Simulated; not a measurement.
# Fe2Ti2O6, PBE +U: a self-consistent calculation at fixed positions

Program: an electronic-structure code (development build), plane waves with its own PAW datasets. The cell matches entry 9000909 of the Crystallography Open Database, at 0.963 times its volume per atom.

## Input

Lengths are in Å, energies in eV and positions fractional. Keys for the starting density, mixing and convergence are left out.

```yaml
crystal:
  lattice:
    - [2.53218653, 1.46196244, 4.67032376]
    - [-2.53218653, 1.46196244, 4.67032376]
    - [0.0, -2.923915, 4.67032376]
  atoms:
    - { symbol: Fe, position: [0.35689, 0.35689, 0.35689], spin: 4.0 }
    - { symbol: Fe, position: [0.64311, 0.64311, 0.64311], spin: 4.0 }
    - { symbol: Ti, position: [0.14722, 0.14722, 0.14722], spin: 1.0 }
    - { symbol: Ti, position: [0.85278, 0.85278, 0.85278], spin: 1.0 }
    - { symbol: O, position: [0.56415, 0.95076, 0.21997] }
    - { symbol: O, position: [0.21997, 0.56415, 0.95076] }
    - { symbol: O, position: [0.95076, 0.21997, 0.56415] }
    - { symbol: O, position: [0.43585, 0.04924, 0.78003] }
    - { symbol: O, position: [0.78003, 0.43585, 0.04924] }
    - { symbol: O, position: [0.04924, 0.78003, 0.43585] }
kpoints:
  mp_grid: { grid: [4, 4, 4], shift: [0.5, 0.5, 0.5] }
magnetization:
  spin_polarized: true
scf:
  occupations: { method: fermi_dirac, width: 0.0185 }
hamiltonian:
  pseudopotentials: { kind: paw }
  xc: pbe
  hubbard:
    projectors: all-electron-ortho-atomic
    sites:
      - { species: Fe, l: d, u_eff: 3.75 }
      - { species: Ti, l: d, u_eff: 3.95 }
total_charge: -2
basis:
  ecutwfc: 420
```

## Result

- Free energy: -17336.7825 eV per cell, -1733.6783 eV per atom (its zero depends on the PAW datasets)
- Energy extrapolated to zero smearing: -17336.7825 eV per cell
- Valence electrons: 94
- k-points at the start of the run: 32 (the crystal's symmetry wasn't imposed)
- Spin: collinear
- Total spin moment of the cell: about 6.0 μB

Electrons near each atom are the smooth valence density's integral over a sphere (radii in Å: Fe 1.40, Ti 1.40, O 0.95). The spheres may overlap, only waves up to 11 Å⁻¹ are summed, and the values aren't ionic charges. The spin moments are the program's own, from other spheres that don't overlap.

| Atom | Electrons | Spin moment, μB |
|---|---|---|
| Fe 1 | 15.66 | 3.30 |
| Fe 2 | 15.67 | 3.29 |
| Ti 3 | 12.45 | -0.57 |
| Ti 4 | 12.45 | -0.57 |
| O 5 | 5.87 | 0.08 |
| O 6 | 5.87 | 0.07 |
| O 7 | 5.87 | 0.06 |
| O 8 | 5.87 | 0.07 |
| O 9 | 5.87 | 0.07 |
| O 10 | 5.88 | 0.07 |

Long-wave Fourier components of the smooth valence density, as its integral over the cell times exp(-iG·r), in electrons:

| h k l | d, Å | Re | Im |
|---|---|---|---|
| 1 1 1 | 4.670 | 3.93 | 0.00 |
| 0 1 0 | 4.186 | -3.19 | -0.05 |
| 1 0 0 | 4.186 | -3.16 | 0.06 |
| 0 0 1 | 4.186 | -3.18 | -0.01 |
| 1 1 0 | 3.717 | -13.4 | -0.02 |
| 0 1 1 | 3.717 | -13.4 | 0.04 |
| 1 0 1 | 3.717 | -13.4 | -0.03 |
| 1 2 1 | 2.737 | -28.6 | -0.07 |
| 2 1 1 | 2.737 | -28.6 | 0.00 |
| 1 1 2 | 2.737 | -28.5 | 0.06 |
| 0 1 -1 | 2.532 | 21.7 | 0.02 |
| 1 0 -1 | 2.532 | 21.6 | 0.01 |
| 1 -1 0 | 2.532 | 21.7 | -0.01 |
| 2 2 1 | 2.361 | 1.96 | 0.20 |

This state isn't known to be the ground state.
